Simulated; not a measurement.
# LuB2Co3, PBE: a self-consistent calculation at fixed positions

Program: an electronic-structure code (development build), plane waves with its own PAW datasets. The cell is strained, with displaced atoms. It was generated, and needn't be a real material.

## Input

Lengths are in Å, energies in eV and positions fractional. Keys for the starting density, mixing and convergence are left out.

```yaml
crystal:
  lattice:
    - [4.821488, 0.12321, -0.055944]
    - [-2.304041, 4.143717, 0.016213]
    - [-0.034239, -0.00831, 2.927613]
  atoms:
    - { symbol: Lu, position: [0.997342, 0.03412, 0.027951] }
    - { symbol: B, position: [0.347969, 0.694809, 0.012209] }
    - { symbol: B, position: [0.683726, 0.314374, 0.023367] }
    - { symbol: Co, position: [0.524754, 0.996363, 0.465333] }
    - { symbol: Co, position: [0.509629, 0.492652, 0.481661] }
    - { symbol: Co, position: [0.990014, 0.519326, 0.515006] }
kpoints:
  mp_grid: { grid: [4, 4, 6], shift: [0.5, 0.5, 0.0] }
magnetization:
  spin_polarized: false
scf:
  occupations: { method: fermi_dirac }
  lower_state_search: "off"
hamiltonian:
  pseudopotentials: { kind: paw }
  xc: pbe
basis:
  ecutwfc: 420
```

## Result

- Free energy: -30424.6774 eV per cell, -5070.7796 eV per atom (its zero depends on the PAW datasets)
- Energy extrapolated to zero smearing: -30424.6242 eV per cell
- Valence electrons: 82
- k-points at the start of the run: 48
- Spin: not polarised

Electrons near each atom are the smooth valence density's integral over a sphere (radii in Å: Lu 1.40, B 1.15, Co 1.39). The spheres may overlap, only waves up to 11 Å⁻¹ are summed, and the values aren't ionic charges.

| Atom | Electrons |
|---|---|
| Lu 1 | 23.32 |
| B 2 | 3.30 |
| B 3 | 3.46 |
| Co 4 | 18.00 |
| Co 5 | 17.64 |
| Co 6 | 17.69 |

Long-wave Fourier components of the smooth valence density, as its integral over the cell times exp(-iG·r), in electrons:

| h k l | d, Å | Re | Im |
|---|---|---|---|
| 1 0 0 | 4.273 | 3.98 | 4.62 |
| 0 1 0 | 4.201 | 3.95 | -2.87 |
| 1 -1 0 | 4.090 | 3.07 | 3.18 |
| 0 0 1 | 2.927 | -17.6 | -6.32 |
| 1 1 0 | 2.476 | 5.48 | -1.25 |
| 1 0 -1 | 2.441 | 24.1 | -5.00 |
| 2 -1 0 | 2.408 | 4.84 | -1.17 |
| 0 1 -1 | 2.407 | 25.4 | 0.46 |
| 1 -1 -1 | 2.400 | 22.5 | 6.96 |
| 0 1 1 | 2.396 | 23.9 | -8.75 |
| 1 0 1 | 2.389 | 24.7 | -0.45 |
| 1 -2 0 | 2.369 | 3.68 | 13.3 |
| 1 -1 1 | 2.361 | 24.3 | 2.35 |
| 2 0 0 | 2.136 | 42.3 | -2.44 |

This state isn't known to be the ground state.
